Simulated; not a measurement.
# Ge2Zr2S2, r2SCAN: a self-consistent calculation at fixed positions

Program: an electronic-structure code (development build), plane waves with its own PAW datasets. The cell is a known structure type with other elements put in, at an estimated volume. It was generated, and needn't be a real material.

## Input

Lengths are in Å, energies in eV and positions fractional. Keys for the starting density, mixing and convergence are left out.

```yaml
crystal:
  lattice:
    - [3.512339, 0.0, 0.0]
    - [0.0, 3.512339, 0.0]
    - [0.0, 0.0, 7.725199]
  atoms:
    - { symbol: Ge, position: [0.0, 0.0, 0.0] }
    - { symbol: Ge, position: [0.5, 0.5, 0.0] }
    - { symbol: Zr, position: [0.0, 0.5, 0.275] }
    - { symbol: Zr, position: [0.5, 0.0, 0.725] }
    - { symbol: S, position: [0.0, 0.5, 0.617] }
    - { symbol: S, position: [0.5, 0.0, 0.383] }
kpoints:
  mp_grid: { grid: [5, 5, 3], shift: [0.5, 0.5, 0.5] }
magnetization:
  spin_polarized: false
scf:
  occupations: { method: fermi_dirac }
  lower_state_search: "off"
hamiltonian:
  pseudopotentials: { kind: paw }
  xc: r2scan
basis:
  ecutwfc: 500
```

## Result

- Free energy: -18814.6997 eV per cell, -3135.7833 eV per atom (its zero depends on the PAW datasets)
- Energy extrapolated to zero smearing: -18814.6675 eV per cell
- Valence electrons: 64
- k-points at the start of the run: 12
- Spin: not polarised

Electrons near each atom are the smooth valence density's integral over a sphere (radii in Å: Ge 1.40, Zr 1.40, S 1.32). The spheres may overlap, only waves up to 11 Å⁻¹ are summed, and the values aren't ionic charges.

| Atom | Electrons |
|---|---|
| Ge 1 | 13.55 |
| Ge 2 | 13.55 |
| Zr 3 | 10.17 |
| Zr 4 | 10.17 |
| S 5 | 5.62 |
| S 6 | 5.62 |

Long-wave Fourier components of the smooth valence density, as its integral over the cell times exp(-iG·r), in electrons:

| h k l | d, Å | Re | Im |
|---|---|---|---|
| 0 0 1 | 7.725 | 15.0 | 0.00 |
| 0 0 2 | 3.863 | 8.28 | 0.00 |
| 0 1 1 | 3.197 | 0.00 | 8.62 |
| 0 1 -1 | 3.197 | 0.00 | -8.62 |
| 1 0 1 | 3.197 | 0.00 | -8.62 |
| 1 0 -1 | 3.197 | 0.00 | 8.62 |
| 0 1 2 | 2.599 | 0.00 | 1.03 |
| 0 1 -2 | 2.599 | 0.00 | -1.03 |
| 1 0 2 | 2.599 | 0.00 | -1.03 |
| 1 0 -2 | 2.599 | 0.00 | 1.03 |
| 0 0 3 | 2.575 | 24.1 | 0.00 |
| 1 1 0 | 2.484 | 4.49 | 0.00 |
| 1 -1 0 | 2.484 | 4.49 | 0.00 |
| 1 1 1 | 2.364 | 20.4 | 0.00 |

This state isn't known to be the ground state.
